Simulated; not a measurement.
# YbOs2Si2, PBE: a self-consistent calculation at fixed positions

Program: an electronic-structure code (development build), plane waves with its own PAW datasets. The cell is strained, with displaced atoms. It was generated, and needn't be a real material.

## Input

Lengths are in Å, energies in eV and positions fractional. Keys for the starting density, mixing and convergence are left out.

```yaml
crystal:
  lattice:
    - [-0.001171, 4.155632, -0.009328]
    - [4.130585, -0.001171, 0.034618]
    - [2.024262, 2.088129, -4.896141]
  atoms:
    - { symbol: Yb, position: [0.004913, 0.968353, 0.038302] }
    - { symbol: Os, position: [0.754021, 0.255762, 0.542347] }
    - { symbol: Os, position: [0.268599, 0.822333, 0.498108] }
    - { symbol: Si, position: [0.394421, 0.421773, 0.188777] }
    - { symbol: Si, position: [0.636762, 0.654715, 0.748065] }
kpoints:
  mp_grid: { grid: [5, 5, 4], shift: [0.0, 0.0, 0.0] }
magnetization:
  spin_polarized: false
scf:
  occupations: { method: fermi_dirac }
  lower_state_search: "off"
hamiltonian:
  pseudopotentials: { kind: paw }
  xc: pbe
basis:
  ecutwfc: 420
```

## Result

- Free energy: -37837.1423 eV per cell, -7567.4285 eV per atom (its zero depends on the PAW datasets)
- Energy extrapolated to zero smearing: -37837.0373 eV per cell
- Valence electrons: 64
- k-points at the start of the run: 51
- Spin: not polarised

Electrons near each atom are the smooth valence density's integral over a sphere (radii in Å: Yb 1.40, Os 1.40, Si 1.40). The spheres may overlap, only waves up to 11 Å⁻¹ are summed, and the values aren't ionic charges.

| Atom | Electrons |
|---|---|
| Yb 1 | 22.08 |
| Os 2 | 15.02 |
| Os 3 | 14.98 |
| Si 4 | 3.80 |
| Si 5 | 4.45 |

Long-wave Fourier components of the smooth valence density, as its integral over the cell times exp(-iG·r), in electrons:

| h k l | d, Å | Re | Im |
|---|---|---|---|
| 0 0 1 | 4.908 | -4.56 | -1.41 |
| 1 0 1 | 3.833 | 12.8 | -4.90 |
| 0 1 0 | 3.830 | 20.1 | 3.23 |
| 1 0 0 | 3.821 | 14.8 | -0.22 |
| 0 1 1 | 3.784 | 14.2 | -0.08 |
| 1 -1 0 | 2.930 | 0.56 | -6.46 |
| 1 1 1 | 2.929 | 2.27 | 6.16 |
| 0 1 -1 | 2.586 | 8.86 | 6.72 |
| 1 0 2 | 2.576 | 16.8 | -8.25 |
| 1 0 -1 | 2.565 | 17.9 | 3.05 |
| 0 1 2 | 2.544 | 13.7 | -3.53 |
| 1 -1 1 | 2.533 | 27.4 | -5.83 |
| 1 1 0 | 2.525 | 28.0 | -2.08 |
| 1 1 2 | 2.506 | 26.5 | -12.3 |

This state isn't known to be the ground state.
